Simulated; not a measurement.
# P4O10, a composed functional: a self-consistent calculation at fixed positions

Program: an electronic-structure code (development build), plane waves with its own PAW datasets. The cell is strained, with displaced atoms. It was generated, and needn't be a real material.

## Input

Lengths are in Å, energies in eV and positions fractional. Keys for the starting density, mixing and convergence are left out.

```yaml
crystal:
  lattice:
    - [-0.012771, 4.0503, 2.608321]
    - [0.034853, -4.061899, 2.626199]
    - [8.159822, -0.042071, -2.583049]
  atoms:
    - { symbol: P, position: [0.3091, 0.990042, 0.348947] }
    - { symbol: P, position: [0.632714, 0.971161, 0.639798] }
    - { symbol: P, position: [0.727655, 0.892874, 0.169792] }
    - { symbol: P, position: [0.758066, 0.615985, 0.850847] }
    - { symbol: O, position: [0.497624, 0.293615, 0.394983] }
    - { symbol: O, position: [0.963317, 0.10735, 0.613506] }
    - { symbol: O, position: [0.874214, 0.167782, 0.10539] }
    - { symbol: O, position: [0.097207, 0.721218, 0.893984] }
    - { symbol: O, position: [0.457272, 0.852717, 0.241263] }
    - { symbol: O, position: [0.605952, 0.259576, 0.774504] }
    - { symbol: O, position: [0.996251, 0.833269, 0.267872] }
    - { symbol: O, position: [0.567636, 0.704904, 0.741599] }
    - { symbol: O, position: [0.339813, 0.851875, 0.514213] }
    - { symbol: O, position: [0.615577, 0.594997, 0.999006] }
kpoints:
  mp_grid: { grid: [4, 4, 3], shift: [0.0, 0.0, 0.5] }
magnetization:
  spin_polarized: false
scf:
  occupations: { method: fermi_dirac }
  lower_state_search: "off"
hamiltonian:
  pseudopotentials: { kind: paw }
  xc:
    exchange: { pbe: { weight: 1.0, kappa: 1.166, mu: 0.1482 } }
    correlation: pbe
basis:
  ecutwfc: 420
```

## Result

- Free energy: -8593.4545 eV per cell, -613.8182 eV per atom (its zero depends on the PAW datasets)
- Energy extrapolated to zero smearing: -8593.4545 eV per cell
- Valence electrons: 80
- k-points at the start of the run: 26
- Spin: not polarised

Electrons near each atom are the smooth valence density's integral over a sphere (radii in Å: P 1.39, O 0.95). The spheres may overlap, only waves up to 11 Å⁻¹ are summed, and the values aren't ionic charges.

| Atom | Electrons |
|---|---|
| P 1 | 11.77 |
| P 2 | 9.07 |
| P 3 | 9.40 |
| P 4 | 10.76 |
| O 5 | 6.12 |
| O 6 | 5.78 |
| O 7 | 5.87 |
| O 8 | 5.90 |
| O 9 | 6.22 |
| O 10 | 5.99 |
| O 11 | 6.28 |
| O 12 | 6.16 |
| O 13 | 6.11 |
| O 14 | 5.99 |

Long-wave Fourier components of the smooth valence density, as its integral over the cell times exp(-iG·r), in electrons:

| h k l | d, Å | Re | Im |
|---|---|---|---|
| 0 0 1 | 8.170 | -0.01 | 0.54 |
| 0 1 0 | 4.269 | 12.3 | 11.4 |
| 0 1 -1 | 4.241 | -12.5 | 15.2 |
| 1 0 0 | 4.240 | -10.2 | 9.63 |
| 1 0 -1 | 4.239 | 12.0 | 13.0 |
| 0 0 2 | 4.085 | -8.47 | 0.94 |
| 1 -1 0 | 4.056 | -1.03 | -2.30 |
| 1 -1 -1 | 3.650 | 5.05 | 0.09 |
| 1 -1 1 | 3.616 | 2.62 | 2.37 |
| 0 1 1 | 3.449 | -9.07 | -2.83 |
| 1 0 1 | 3.419 | 0.11 | 7.33 |
| 1 0 -2 | 3.417 | -5.10 | 1.46 |
| 0 1 -2 | 3.404 | -0.29 | 7.33 |
| 1 -1 -2 | 2.895 | -21.5 | 2.22 |

This state isn't known to be the ground state.
